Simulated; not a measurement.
# Cr2O4H2, PBE +U with spin-orbit coupling: a self-consistent calculation at fixed positions

Program: an electronic-structure code (development build), plane waves with its own PAW datasets. The cell is a known structure type with other elements put in, at an estimated volume. It was generated, and needn't be a real material.

## Input

Lengths are in Å, energies in eV and positions fractional. Keys for the starting density, mixing and convergence are left out.

```yaml
crystal:
  lattice:
    - [1.435608, 2.486551, 0.0]
    - [-2.871218, 3.315401, 4.478184]
    - [1.435608, 0.82885, 4.478184]
  atoms:
    - { symbol: Cr, position: [0.0, 0.0, 0.0], spin: 3, spin_axis: [0.30064, 0.17358, 0.93781] }
    - { symbol: Cr, position: [0.5, 0.5, 0.5], spin: -3, spin_axis: [0.30064, 0.17358, 0.93781] }
    - { symbol: O, position: [0.39235, 0.20255, 0.01275] }
    - { symbol: O, position: [0.89235, 0.70255, 0.51275] }
    - { symbol: O, position: [0.10765, 0.29745, 0.48725] }
    - { symbol: O, position: [0.60765, 0.79745, 0.98725] }
    - { symbol: H, position: [0.25, 0.25, 0.25] }
    - { symbol: H, position: [0.75, 0.75, 0.75] }
kpoints:
  mp_grid: { grid: [7, 4, 5], shift: [0.0, 0.0, 0.0] }
magnetization:
  noncollinear: true
  spin_orbit: true
scf:
  occupations: { method: fermi_dirac }
hamiltonian:
  pseudopotentials: { kind: paw_fr }
  xc: pbe
  hubbard:
    projectors: all-electron-ortho-atomic
    sites: [{ species: Cr, l: d, u_eff: 6.08 }]
basis:
  ecutwfc: 420
```

## Result

- Free energy: -9052.6670 eV per cell, -1131.5834 eV per atom (its zero depends on the PAW datasets)
- Energy extrapolated to zero smearing: -9052.6670 eV per cell
- Valence electrons: 54
- k-points at the start of the run: 71
- Spin: spinor wavefunctions
- Total spin moment of the cell: about (0.0, 0.0, 0.0) μB

Electrons near each atom are the smooth valence density's integral over a sphere (radii in Å: Cr 1.40, O 0.95, H 0.66). The spheres may overlap, only waves up to 11 Å⁻¹ are summed, and the values aren't ionic charges. The spin moments are the program's own, under a smooth weight round each atom that overlaps its neighbours', so an atom can show some of a neighbour's spin and they needn't add up to the total.

| Atom | Electrons | Spin moment (x, y, z), μB |
|---|---|---|
| Cr 1 | 14.74 | 0.79, 0.45, 2.45 |
| Cr 2 | 14.74 | -0.79, -0.45, -2.45 |
| O 3 | 5.90 | 0.05, 0.03, 0.14 |
| O 4 | 5.90 | -0.05, -0.03, -0.14 |
| O 5 | 5.90 | -0.05, -0.03, -0.14 |
| O 6 | 5.90 | 0.05, 0.03, 0.14 |
| H 7 | 0.70 | 0.00, 0.00, 0.00 |
| H 8 | 0.70 | 0.00, 0.00, 0.00 |

Eigenvalues of the Hubbard occupation matrices (spin and orbital together):

- Cr 1 3d: 0.06 0.08 0.08 0.24 0.25 0.32 0.33 0.99 0.99 0.99
- Cr 2 3d: 0.06 0.08 0.08 0.24 0.25 0.32 0.33 0.99 0.99 0.99

Long-wave Fourier components of the smooth valence density, as its integral over the cell times exp(-iG·r), in electrons:

| h k l | d, Å | Re | Im |
|---|---|---|---|
| 0 1 1 | 4.478 | 25.7 | 0.00 |
| 1 1 0 | 2.445 | 2.43 | 0.00 |
| 0 2 0 | 2.445 | 2.44 | 0.00 |
| 1 0 1 | 2.445 | 2.43 | 0.00 |
| 1 2 1 | 2.332 | 21.6 | 0.00 |
| 0 1 -1 | 2.332 | 21.6 | 0.00 |
| 1 -1 0 | 2.332 | 21.6 | 0.00 |
| 0 2 2 | 2.239 | 2.75 | 0.00 |
| 1 0 -1 | 1.998 | 4.96 | 0.00 |
| 0 3 1 | 1.998 | 4.97 | 0.00 |
| 1 1 2 | 1.998 | 4.96 | 0.00 |
| 1 3 2 | 1.825 | 22.0 | 0.00 |
| 0 0 2 | 1.825 | 22.0 | 0.00 |
| 1 -2 -1 | 1.825 | 22.0 | 0.00 |

This state isn't known to be the ground state.
